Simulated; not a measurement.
# HgSnC2S4, r2SCAN: a self-consistent calculation at fixed positions

Program: an electronic-structure code (development build), plane waves with its own PAW datasets. The cell is a known structure type with other elements put in, then strained and with its atoms displaced. It was generated, and needn't be a real material.

## Input

Lengths are in Å, energies in eV and positions fractional. Keys for the starting density, mixing and convergence are left out.

```yaml
crystal:
  lattice:
    - [-0.01044, 5.432276, -0.031074]
    - [5.507702, -0.01044, -0.024916]
    - [2.772878, 2.741158, -5.400072]
  atoms:
    - { symbol: Hg, position: [0.016554, 0.991093, 0.005437] }
    - { symbol: Sn, position: [0.483099, 0.529842, 0.988814] }
    - { symbol: C, position: [0.28561, 0.78168, 0.498988] }
    - { symbol: C, position: [0.69379, 0.250556, 0.498431] }
    - { symbol: S, position: [0.645993, 0.626885, 0.21955] }
    - { symbol: S, position: [0.383324, 0.873389, 0.690497] }
    - { symbol: S, position: [0.126815, 0.061435, 0.314746] }
    - { symbol: S, position: [0.80736, 0.37571, 0.730511] }
kpoints:
  mp_grid: { grid: [4, 4, 4], shift: [0.5, 0.0, 0.5] }
magnetization:
  spin_polarized: false
scf:
  occupations: { method: fermi_dirac, width: 0.0385 }
  lower_state_search: "off"
hamiltonian:
  pseudopotentials: { kind: paw }
  xc: r2scan
basis:
  ecutwfc: 500
```

## Result

- Free energy: -23982.6421 eV per cell, -2997.8303 eV per atom (its zero depends on the PAW datasets)
- Energy extrapolated to zero smearing: -23982.6337 eV per cell
- Valence electrons: 66
- k-points at the start of the run: 32
- Spin: not polarised

Electrons near each atom are the smooth valence density's integral over a sphere (radii in Å: Hg 1.40, Sn 1.40, C 1.06, S 1.32). The spheres may overlap, only waves up to 11 Å⁻¹ are summed, and the values aren't ionic charges.

| Atom | Electrons |
|---|---|
| Hg 1 | 18.70 |
| Sn 2 | 12.48 |
| C 3 | 3.54 |
| C 4 | 3.18 |
| S 5 | 5.48 |
| S 6 | 5.64 |
| S 7 | 5.29 |
| S 8 | 5.28 |

Long-wave Fourier components of the smooth valence density, as its integral over the cell times exp(-iG·r), in electrons:

| h k l | d, Å | Re | Im |
|---|---|---|---|
| 0 0 1 | 5.372 | 18.4 | 0.25 |
| 0 1 1 | 4.919 | 3.87 | 1.10 |
| 0 1 0 | 4.883 | 7.08 | 4.39 |
| 1 0 1 | 4.870 | 5.73 | -3.16 |
| 1 0 0 | 4.825 | 2.44 | -1.47 |
| 1 -1 0 | 3.875 | 18.4 | -3.53 |
| 1 1 1 | 3.860 | 18.4 | 1.72 |
| 1 1 2 | 3.156 | 22.6 | 8.72 |
| 1 -1 1 | 3.145 | 25.7 | -8.61 |
| 1 -1 -1 | 3.140 | 26.6 | 11.3 |
| 1 1 0 | 3.113 | 27.0 | -11.8 |
| 0 1 2 | 3.015 | 7.67 | 1.39 |
| 1 0 2 | 3.006 | 5.48 | -3.02 |
| 0 1 -1 | 2.990 | 1.54 | 4.06 |

This state isn't known to be the ground state.
